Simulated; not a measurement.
# Al4C3B, PBE: a self-consistent calculation at fixed positions

Program: an electronic-structure code (development build), plane waves with its own PAW datasets. The cell is a crystal's, with a point defect. It was generated, and needn't be a real material.

## Input

Lengths are in Å, energies in eV and positions fractional. Keys for the starting density, mixing and convergence are left out.

```yaml
crystal:
  lattice:
    - [0.007528, -1.750738, 2.987935]
    - [0.683434, -1.631803, -2.995]
    - [8.861765, -0.036615, 0.000688]
  atoms:
    - { symbol: Al, position: [0.291478, 0.569777, 0.119273] }
    - { symbol: C, position: [0.19148, 0.432009, 0.343632] }
    - { symbol: Al, position: [0.874027, 0.741252, 0.387632] }
    - { symbol: Al, position: [0.718369, 0.413907, 0.881136] }
    - { symbol: C, position: [0.77224, 0.546315, 0.653097] }
    - { symbol: C, position: [0.999912, 0.006852, 0.00302] }
    - { symbol: Al, position: [0.119656, 0.248027, 0.608159] }
    - { symbol: B, position: [0.455479, 0.807861, 0.768899] }
kpoints:
  mp_grid: { grid: [6, 6, 2], shift: [0.0, 0.0, 0.0] }
magnetization:
  spin_polarized: false
scf:
  occupations: { method: gaussian, width: 0.0216 }
  lower_state_search: "off"
hamiltonian:
  pseudopotentials: { kind: paw }
  xc: pbe
total_charge: -2
basis:
  ecutwfc: 420
```

## Result

- Free energy: -3033.7442 eV per cell, -379.2180 eV per atom (its zero depends on the PAW datasets)
- Energy extrapolated to zero smearing: -3033.7439 eV per cell
- Valence electrons: 29
- k-points at the start of the run: 40
- Spin: not polarised

Electrons near each atom are the smooth valence density's integral over a sphere (radii in Å: Al 1.40, C 1.06, B 1.15). The spheres may overlap, only waves up to 11 Å⁻¹ are summed, and the values aren't ionic charges.

| Atom | Electrons |
|---|---|
| Al 1 | 2.72 |
| C 2 | 4.09 |
| Al 3 | 2.91 |
| Al 4 | 3.03 |
| C 5 | 4.06 |
| C 6 | 3.81 |
| Al 7 | 3.11 |
| B 8 | 2.99 |

Long-wave Fourier components of the smooth valence density, as its integral over the cell times exp(-iG·r), in electrons:

| h k l | d, Å | Re | Im |
|---|---|---|---|
| 0 0 1 | 8.619 | -0.31 | 2.60 |
| 0 0 2 | 4.310 | -0.55 | 0.42 |
| 1 -1 0 | 2.992 | 2.53 | 1.41 |
| 0 1 1 | 2.984 | 2.62 | 0.72 |
| 1 0 0 | 2.966 | 2.78 | -0.28 |
| 1 -1 -1 | 2.931 | -1.66 | 1.00 |
| 0 1 0 | 2.920 | -2.43 | 0.82 |
| 1 0 1 | 2.917 | -2.76 | -1.92 |
| 0 0 3 | 2.873 | 6.15 | -1.17 |
| 1 -1 1 | 2.732 | 4.17 | -0.39 |
| 0 1 2 | 2.729 | 4.01 | -1.03 |
| 1 0 -1 | 2.703 | 4.24 | 1.45 |
| 1 -1 -2 | 2.599 | 6.00 | -0.42 |
| 1 0 2 | 2.598 | 5.80 | 0.43 |

This state isn't known to be the ground state.
